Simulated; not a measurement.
# ErP, r2SCAN: a self-consistent calculation at fixed positions

Program: an electronic-structure code (development build), plane waves with its own PAW datasets. The cell is a known structure type with other elements put in, then strained and with its atoms displaced. It was generated, and needn't be a real material.

## Input

Lengths are in Å, energies in eV and positions fractional. Keys for the starting density, mixing and convergence are left out.

```yaml
crystal:
  lattice:
    - [-0.045083, 2.888374, 2.855582]
    - [2.853167, 0.002548, 2.807951]
    - [2.853645, 2.841221, 0.00207]
  atoms:
    - { symbol: Er, position: [0.001363, 0.078025, 0.98065] }
    - { symbol: P, position: [0.442416, 0.55232, 0.404513] }
kpoints:
  mp_grid: { grid: [5, 6, 6], shift: [0.5, 0.0, 0.0] }
magnetization:
  spin_polarized: false
scf:
  occupations: { method: fermi_dirac }
  lower_state_search: standard
hamiltonian:
  pseudopotentials: { kind: paw }
  xc: r2scan
basis:
  ecutwfc: 500
```

## Result

- Free energy: -12858.2504 eV per cell, -6429.1252 eV per atom (its zero depends on the PAW datasets)
- Energy extrapolated to zero smearing: -12858.0712 eV per cell
- Valence electrons: 27
- k-points at the start of the run: 92
- Spin: not polarised

Electrons near each atom are the smooth valence density's integral over a sphere (radii in Å: Er 1.40, P 1.39). The spheres may overlap, only waves up to 11 Å⁻¹ are summed, and the values aren't ionic charges.

| Atom | Electrons |
|---|---|
| Er 1 | 20.02 |
| P 2 | 4.68 |

Long-wave Fourier components of the smooth valence density, as the integral over the cell of the density times exp(-iG·r), in electrons:

| h k l | d, Å | Re | Im |
|---|---|---|---|
| 1 0 0 | 3.352 | 13.3 | -0.98 |
| 1 1 1 | 3.283 | 12.4 | -7.02 |
| 0 0 1 | 3.280 | 13.4 | 0.57 |
| 0 1 0 | 3.278 | 11.4 | -6.49 |
| 0 1 1 | 2.875 | 14.7 | -4.60 |
| 1 0 1 | 2.863 | 14.8 | 2.97 |
| 1 1 0 | 2.830 | 13.8 | -6.57 |
| 1 -1 0 | 2.045 | 9.50 | 5.05 |
| 1 0 -1 | 2.033 | 10.6 | -1.42 |
| 2 1 1 | 2.030 | 9.78 | -3.63 |
| 1 1 2 | 2.013 | 10.1 | -2.30 |
| 1 2 1 | 2.001 | 6.89 | -7.71 |
| 0 1 -1 | 1.996 | 8.47 | -6.04 |
| 1 -1 -1 | 1.748 | 8.15 | 3.00 |

This state isn't known to be the ground state. Spin polarisation was switched off, and a magnetic state may lie much lower.
